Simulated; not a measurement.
# YbSe, HSE06: a self-consistent calculation at fixed positions

Program: an electronic-structure code (development build), plane waves with its own PAW datasets. The cell is a known structure type with other elements put in, then strained and with its atoms displaced. It was generated, and needn't be a real material.

## Input

Lengths are in Å, energies in eV and positions fractional. Keys for the starting density, mixing and convergence are left out.

```yaml
crystal:
  lattice:
    - [-0.033798, 2.88927, 2.792544]
    - [2.872912, -0.071213, 2.829958]
    - [2.841068, 2.894841, -0.039369]
  atoms:
    - { symbol: Yb, position: [0.995498, 0.988199, 0.977639], spin: 1.0 }
    - { symbol: Se, position: [0.560844, 0.526441, 0.494665] }
kpoints:
  mp_grid: { grid: [3, 3, 3], shift: [0, 0, 0] }
magnetization:
  spin_polarized: true
scf:
  occupations: { method: fermi_dirac, width: 0.0257 }
hamiltonian:
  pseudopotentials: { kind: paw }
  xc: hse06
basis:
  ecutwfc: 420
```

## Result

The hybrid ran on the mesh above. Its free energy and density were then corrected to a 5×5×5 mesh, by adding the change that a PBE run showed between the two meshes.

- Free energy: -19268.1387 eV per cell, -9634.0694 eV per atom (its zero depends on the PAW datasets)
- Valence electrons: 40
- k-points at the start of the run: 14
- Spin: collinear, with every site's spin moment under 0.01 μB

Electrons near each atom are the smooth valence density's integral over a sphere (radii in Å: Yb 1.40, Se 1.40). The spheres may overlap, only waves up to 11 Å⁻¹ are summed, and the values aren't ionic charges.

| Atom | Electrons |
|---|---|
| Yb 1 | 22.27 |
| Se 2 | 15.30 |

Long-wave Fourier components of the smooth valence density, as its integral over the cell times exp(-iG·r), in electrons:

| h k l | d, Å | Re | Im |
|---|---|---|---|
| 0 1 0 | 3.375 | 5.96 | 3.27 |
| 0 0 1 | 3.327 | 5.66 | 2.07 |
| 1 0 0 | 3.317 | 6.67 | 4.87 |
| 1 1 1 | 3.267 | 6.81 | 9.93 |
| 1 0 1 | 2.926 | 26.3 | -0.95 |
| 0 1 1 | 2.873 | 26.4 | 2.03 |
| 1 1 0 | 2.830 | 24.9 | -3.87 |
| 1 -1 0 | 2.074 | 20.3 | -2.29 |
| 0 1 -1 | 2.062 | 20.2 | -2.42 |
| 1 1 2 | 2.027 | 18.3 | 0.93 |
| 1 0 -1 | 2.018 | 19.2 | -4.52 |
| 1 2 1 | 2.015 | 17.6 | -1.14 |
| 2 1 1 | 2.008 | 16.5 | -2.84 |
| 1 -1 1 | 1.780 | 3.76 | 2.21 |

This state isn't known to be the ground state.
